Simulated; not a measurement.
# Sb4H2, PBE: a self-consistent calculation at fixed positions

Program: an electronic-structure code (development build), plane waves with its own PAW datasets. The cell is a known structure type with other elements put in, at an estimated volume. It was generated, and needn't be a real material.

## Input

Lengths are in Å, energies in eV and positions fractional. Keys for the starting density, mixing and convergence are left out.

```yaml
crystal:
  lattice:
    - [3.936024, 0.0, 0.0]
    - [0.0, 3.936024, 0.0]
    - [0.0, 0.0, 8.053555]
  atoms:
    - { symbol: Sb, position: [0.0, 0.0, 0.0] }
    - { symbol: Sb, position: [0.5, 0.5, 0.0] }
    - { symbol: Sb, position: [0.5, 0.0, 0.635] }
    - { symbol: Sb, position: [0.0, 0.5, 0.365] }
    - { symbol: H, position: [0.5, 0.0, 0.28] }
    - { symbol: H, position: [0.0, 0.5, 0.72] }
kpoints:
  mp_grid: { grid: [5, 5, 3], shift: [0.0, 0.0, 0.0] }
magnetization:
  spin_polarized: false
scf:
  occupations: { method: fermi_dirac }
  lower_state_search: "off"
hamiltonian:
  pseudopotentials: { kind: paw }
  xc: pbe
basis:
  ecutwfc: 420
```

## Result

- Free energy: -25964.4779 eV per cell, -4327.4130 eV per atom (its zero depends on the PAW datasets)
- Energy extrapolated to zero smearing: -25964.4103 eV per cell
- Valence electrons: 62
- k-points at the start of the run: 12
- Spin: not polarised

Electrons near each atom are the smooth valence density's integral over a sphere (radii in Å: Sb 1.40, H 0.66). The spheres may overlap, only waves up to 11 Å⁻¹ are summed, and the values aren't ionic charges.

| Atom | Electrons |
|---|---|
| Sb 1 | 13.18 |
| Sb 2 | 13.18 |
| Sb 3 | 12.77 |
| Sb 4 | 12.77 |
| H 5 | 0.50 |
| H 6 | 0.50 |

Long-wave Fourier components of the smooth valence density, as its integral over the cell times exp(-iG·r), in electrons:

| h k l | d, Å | Re | Im |
|---|---|---|---|
| 0 0 1 | 8.054 | 8.90 | 0.00 |
| 0 0 2 | 4.027 | 17.4 | 0.00 |
| 0 1 1 | 3.536 | 0.00 | 13.4 |
| 0 1 -1 | 3.536 | 0.00 | -13.4 |
| 1 0 1 | 3.536 | 0.00 | -13.4 |
| 1 0 -1 | 3.536 | 0.00 | 13.4 |
| 0 1 2 | 2.815 | 0.00 | -16.0 |
| 0 1 -2 | 2.815 | 0.00 | 16.0 |
| 1 0 2 | 2.815 | 0.00 | 16.0 |
| 1 0 -2 | 2.815 | 0.00 | -16.0 |
| 1 1 0 | 2.783 | -1.15 | 0.00 |
| 1 -1 0 | 2.783 | -1.15 | 0.00 |
| 0 0 3 | 2.684 | 29.9 | 0.00 |
| 1 1 1 | 2.631 | 26.3 | 0.00 |

This state isn't known to be the ground state.
